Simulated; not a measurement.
# Pt4Sb2Se6, r2SCAN: a self-consistent calculation at fixed positions

Program: an electronic-structure code (development build), plane waves with its own PAW datasets. The cell is a known structure type with other elements put in, at an estimated volume. It was generated, and needn't be a real material.

## Input

Lengths are in Å, energies in eV and positions fractional. Keys for the starting density, mixing and convergence are left out.

```yaml
crystal:
  lattice:
    - [7.393093, 0.0, 0.0]
    - [0.0, 7.393093, 0.0]
    - [0.0, 0.0, 5.328215]
  atoms:
    - { symbol: Pt, position: [0.0, 0.0, 0.0] }
    - { symbol: Pt, position: [0.5, 0.0, 0.0] }
    - { symbol: Pt, position: [0.0, 0.5, 0.0] }
    - { symbol: Pt, position: [0.5, 0.5, 0.0] }
    - { symbol: Sb, position: [0.33333, 0.66667, 0.3507] }
    - { symbol: Sb, position: [0.66667, 0.33333, 0.6493] }
    - { symbol: Se, position: [0.8196, 0.1804, 0.2492] }
    - { symbol: Se, position: [0.8196, 0.6392, 0.2492] }
    - { symbol: Se, position: [0.3608, 0.1804, 0.2492] }
    - { symbol: Se, position: [0.1804, 0.8196, 0.7508] }
    - { symbol: Se, position: [0.6392, 0.8196, 0.7508] }
    - { symbol: Se, position: [0.1804, 0.3608, 0.7508] }
kpoints:
  mp_grid: { grid: [3, 3, 4], shift: [0.0, 0.0, 0.5] }
magnetization:
  spin_polarized: false
scf:
  occupations: { method: fermi_dirac }
  lower_state_search: "off"
hamiltonian:
  pseudopotentials: { kind: paw }
  xc: r2scan
basis:
  ecutwfc: 500
```

## Result

- Free energy: -96007.8001 eV per cell, -8000.6500 eV per atom (its zero depends on the PAW datasets)
- Energy extrapolated to zero smearing: -96007.6855 eV per cell
- Valence electrons: 198
- k-points at the start of the run: 12
- Spin: not polarised

Electrons near each atom are the smooth valence density's integral over a sphere (radii in Å: Pt 1.40, Sb 1.40, Se 1.40). The spheres may overlap, only waves up to 11 Å⁻¹ are summed, and the values aren't ionic charges.

| Atom | Electrons |
|---|---|
| Pt 1 | 16.98 |
| Pt 2 | 17.40 |
| Pt 3 | 17.40 |
| Pt 4 | 16.93 |
| Sb 5 | 12.91 |
| Sb 6 | 12.91 |
| Se 7 | 15.04 |
| Se 8 | 15.22 |
| Se 9 | 15.22 |
| Se 10 | 15.04 |
| Se 11 | 15.22 |
| Se 12 | 15.22 |

Long-wave Fourier components of the smooth valence density, as its integral over the cell times exp(-iG·r), in electrons:

| h k l | d, Å | Re | Im |
|---|---|---|---|
| 0 1 0 | 7.393 | -7.25 | 0.00 |
| 1 0 0 | 7.393 | -7.25 | 0.00 |
| 0 0 1 | 5.328 | 46.6 | 0.00 |
| 1 1 0 | 5.228 | -1.62 | 0.00 |
| 1 -1 0 | 5.228 | -6.32 | 0.00 |
| 0 1 1 | 4.323 | -5.08 | 0.00 |
| 0 1 -1 | 4.323 | 18.2 | 0.00 |
| 1 0 1 | 4.323 | 18.2 | 0.00 |
| 1 0 -1 | 4.323 | -5.08 | 0.00 |
| 1 1 1 | 3.732 | -12.1 | 0.00 |
| 1 1 -1 | 3.732 | -12.1 | 0.00 |
| 1 -1 1 | 3.732 | -5.17 | 0.00 |
| 1 -1 -1 | 3.732 | 17.2 | 0.00 |
| 0 2 0 | 3.696 | 5.35 | 0.00 |

This state isn't known to be the ground state.
